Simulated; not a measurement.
# Cs2Co2H6, LC-ωPBE: a self-consistent calculation at fixed positions

Program: an electronic-structure code (development build), plane waves with its own PAW datasets. The cell is a known structure type with other elements put in, at an estimated volume. It was generated, and needn't be a real material.

## Input

Lengths are in Å, energies in eV and positions fractional. Keys for the starting density, mixing and convergence are left out.

```yaml
crystal:
  lattice:
    - [5.962735, 0.0, 0.0]
    - [-2.981367, 5.163881, 0.0]
    - [0.0, 0.0, 4.993715]
  atoms:
    - { symbol: Cs, position: [0.3333, 0.6667, 0.75] }
    - { symbol: Cs, position: [0.6666, 0.3333, 0.25] }
    - { symbol: Co, position: [0.0, 0.0, 0.0] }
    - { symbol: Co, position: [0.0, 0.0, 0.5] }
    - { symbol: H, position: [0.1545, 0.8455, 0.25] }
    - { symbol: H, position: [0.309, 0.1545, 0.75] }
    - { symbol: H, position: [0.1545, 0.309, 0.25] }
    - { symbol: H, position: [0.8455, 0.1545, 0.75] }
    - { symbol: H, position: [0.691, 0.8455, 0.25] }
    - { symbol: H, position: [0.8455, 0.691, 0.75] }
kpoints:
  mp_grid: { grid: [2, 2, 2], shift: [0, 0, 0] }
magnetization:
  spin_polarized: false
scf:
  occupations: { method: fermi_dirac, width: 0.0341 }
hamiltonian:
  pseudopotentials: { kind: paw }
  xc: lc_wpbe
basis:
  ecutwfc: 420
```

## Result

The hybrid ran on the mesh above. Its free energy and density were then corrected to a 4×4×4 mesh, by adding the change that a PBE run showed between the two meshes.

- Free energy: -21681.9989 eV per cell, -2168.1999 eV per atom (its zero depends on the PAW datasets)
- Valence electrons: 58
- k-points at the start of the run: 6
- Spin: not polarised

Electrons near each atom are the smooth valence density's integral over a sphere (radii in Å: Cs 1.40, Co 1.39, H 0.66). The spheres may overlap, only waves up to 11 Å⁻¹ are summed, and the values aren't ionic charges.

| Atom | Electrons |
|---|---|
| Cs 1 | 6.73 |
| Cs 2 | 6.73 |
| Co 3 | 16.37 |
| Co 4 | 16.37 |
| H 5 | 0.58 |
| H 6 | 0.58 |
| H 7 | 0.58 |
| H 8 | 0.58 |
| H 9 | 0.58 |
| H 10 | 0.58 |

Long-wave Fourier components of the smooth valence density, as its integral over the cell times exp(-iG·r), in electrons:

| h k l | d, Å | Re | Im |
|---|---|---|---|
| 0 1 0 | 5.164 | 25.9 | 0.00 |
| 1 0 0 | 5.164 | 25.9 | 0.00 |
| 1 -1 0 | 5.164 | 25.9 | 0.00 |
| 0 1 1 | 3.590 | -5.97 | 0.00 |
| 0 1 -1 | 3.590 | 5.97 | 0.00 |
| 1 -1 1 | 3.590 | -5.97 | 0.00 |
| 1 -1 -1 | 3.590 | 5.97 | 0.00 |
| 1 0 1 | 3.590 | 5.97 | 0.00 |
| 1 0 -1 | 3.590 | -5.97 | 0.00 |
| 1 1 0 | 2.981 | 29.5 | 0.00 |
| 1 -2 0 | 2.981 | 29.5 | 0.00 |
| 2 -1 0 | 2.981 | 29.5 | 0.00 |
| 0 2 0 | 2.582 | 19.1 | 0.00 |
| 2 0 0 | 2.582 | 19.1 | 0.00 |

This state isn't known to be the ground state.
